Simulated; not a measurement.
# Rb2O6N2, r2SCANh: a self-consistent calculation at fixed positions

Program: an electronic-structure code (development build), plane waves with its own PAW datasets. The cell matches entry 2106532 of the Crystallography Open Database, at 1.046 times its volume per atom.

## Input

Lengths are in Å, energies in eV and positions fractional. Keys for the starting density, mixing and convergence are left out.

```yaml
crystal:
  lattice:
    - [5.752828, 0.0, 0.0]
    - [0.0, 5.259468, 0.0]
    - [0.0, 0.0, 4.870667]
  atoms:
    - { symbol: Rb, position: [0.0, 0.5, 0.6] }
    - { symbol: Rb, position: [0.5, 0.0, 0.4] }
    - { symbol: O, position: [0.0, 0.0, 0.26] }
    - { symbol: O, position: [0.5, 0.5, 0.74] }
    - { symbol: O, position: [0.19, 0.0, 0.87] }
    - { symbol: O, position: [0.81, 0.0, 0.87] }
    - { symbol: O, position: [0.69, 0.5, 0.13] }
    - { symbol: O, position: [0.31, 0.5, 0.13] }
    - { symbol: "N", position: [0.0, 0.0, 0.0] }
    - { symbol: "N", position: [0.5, 0.5, 0.0] }
kpoints:
  mp_grid: { grid: [2, 2, 3], shift: [0, 0, 0] }
magnetization:
  spin_polarized: false
scf:
  occupations: { method: fermi_dirac }
hamiltonian:
  pseudopotentials: { kind: paw }
  xc: r2scanh
basis:
  ecutwfc: 500
```

## Result

The hybrid ran on the mesh above. Its free energy and density were then corrected to a 3×4×4 mesh, by adding the change that an r2SCAN run showed between the two meshes.

- Free energy: -10730.2942 eV per cell, -1073.0294 eV per atom (its zero depends on the PAW datasets)
- Valence electrons: 64
- k-points at the start of the run: 8
- Spin: not polarised

Electrons near each atom are the smooth valence density's integral over a sphere (radii in Å: Rb 1.40, O 0.95, N 1.02). The spheres may overlap, only waves up to 11 Å⁻¹ are summed, and the values aren't ionic charges.

| Atom | Electrons |
|---|---|
| Rb 1 | 7.47 |
| Rb 2 | 7.47 |
| O 3 | 5.98 |
| O 4 | 5.98 |
| O 5 | 5.98 |
| O 6 | 5.98 |
| O 7 | 5.98 |
| O 8 | 5.98 |
| N 9 | 6.61 |
| N 10 | 6.61 |

Long-wave Fourier components of the smooth valence density, as the integral over the cell of the density times exp(-iG·r), in electrons:

| h k l | d, Å | Re | Im |
|---|---|---|---|
| 0 0 1 | 4.871 | 11.5 | 0.00 |
| 1 1 0 | 3.882 | 13.6 | 0.00 |
| 1 -1 0 | 3.882 | 13.6 | 0.00 |
| 1 0 1 | 3.717 | 0.00 | 1.62 |
| 1 0 -1 | 3.717 | 0.00 | -1.62 |
| 0 1 1 | 3.574 | 0.00 | -1.52 |
| 0 1 -1 | 3.574 | 0.00 | 1.52 |
| 1 1 1 | 3.036 | 16.5 | 0.00 |
| 1 1 -1 | 3.036 | 16.5 | 0.00 |
| 1 -1 1 | 3.036 | 16.5 | 0.00 |
| 1 -1 -1 | 3.036 | 16.5 | 0.00 |
| 2 0 0 | 2.876 | 9.14 | 0.00 |
| 0 2 0 | 2.630 | 36.3 | 0.00 |
| 2 0 1 | 2.477 | -8.53 | 0.00 |

This state isn't known to be the ground state.
